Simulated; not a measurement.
# PtTlAu2, PBE: a self-consistent calculation at fixed positions

Program: an electronic-structure code (development build), plane waves with its own PAW datasets. The cell is a known structure type with other elements put in, then strained and with its atoms displaced. It was generated, and needn't be a real material.

## Input

Lengths are in Å, energies in eV and positions fractional. Keys for the starting density, mixing and convergence are left out.

```yaml
crystal:
  lattice:
    - [0.000828, 3.496283, -0.000845]
    - [3.495108, 0.000828, 0.001861]
    - [1.744356, 1.750196, -6.789277]
  atoms:
    - { symbol: Pt, position: [0.705096, 0.273994, 0.496125] }
    - { symbol: Tl, position: [0.981325, 0.008414, 0.011052] }
    - { symbol: Au, position: [0.345467, 0.352451, 0.253668] }
    - { symbol: Au, position: [0.59302, 0.627643, 0.74963] }
kpoints:
  mp_grid: { grid: [5, 5, 3], shift: [0.0, 0.0, 0.0] }
magnetization:
  spin_polarized: false
scf:
  occupations: { method: fermi_dirac }
  lower_state_search: "off"
hamiltonian:
  pseudopotentials: { kind: paw }
  xc: pbe
basis:
  ecutwfc: 420
```

## Result

- Free energy: -50263.1713 eV per cell, -12565.7928 eV per atom (its zero depends on the PAW datasets)
- Energy extrapolated to zero smearing: -50263.1359 eV per cell
- Valence electrons: 69
- k-points at the start of the run: 38
- Spin: not polarised

Electrons near each atom are the smooth valence density's integral over a sphere (radii in Å: Pt 1.40, Tl 1.40, Au 1.40). The spheres may overlap, only waves up to 11 Å⁻¹ are summed, and the values aren't ionic charges.

| Atom | Electrons |
|---|---|
| Pt 1 | 17.28 |
| Tl 2 | 11.30 |
| Au 3 | 18.10 |
| Au 4 | 17.99 |

Long-wave Fourier components of the smooth valence density, as its integral over the cell times exp(-iG·r), in electrons:

| h k l | d, Å | Re | Im |
|---|---|---|---|
| 0 0 1 | 6.790 | -5.43 | -1.16 |
| 0 0 2 | 3.395 | -6.06 | 0.04 |
| 1 0 1 | 3.386 | -6.18 | -14.3 |
| 0 1 0 | 3.386 | -10.7 | -13.3 |
| 1 0 0 | 3.385 | -13.6 | 8.87 |
| 0 1 1 | 3.384 | -10.2 | 9.89 |
| 0 1 -1 | 2.768 | 24.6 | 11.2 |
| 1 0 2 | 2.768 | 18.6 | 12.1 |
| 1 0 -1 | 2.766 | 23.8 | -5.40 |
| 0 1 2 | 2.765 | 19.6 | -10.5 |
| 1 1 1 | 2.472 | 15.2 | 3.25 |
| 1 -1 0 | 2.471 | 16.2 | -0.31 |
| 1 1 0 | 2.324 | 11.8 | 1.06 |
| 1 -1 1 | 2.323 | 10.4 | 3.87 |

This state isn't known to be the ground state.
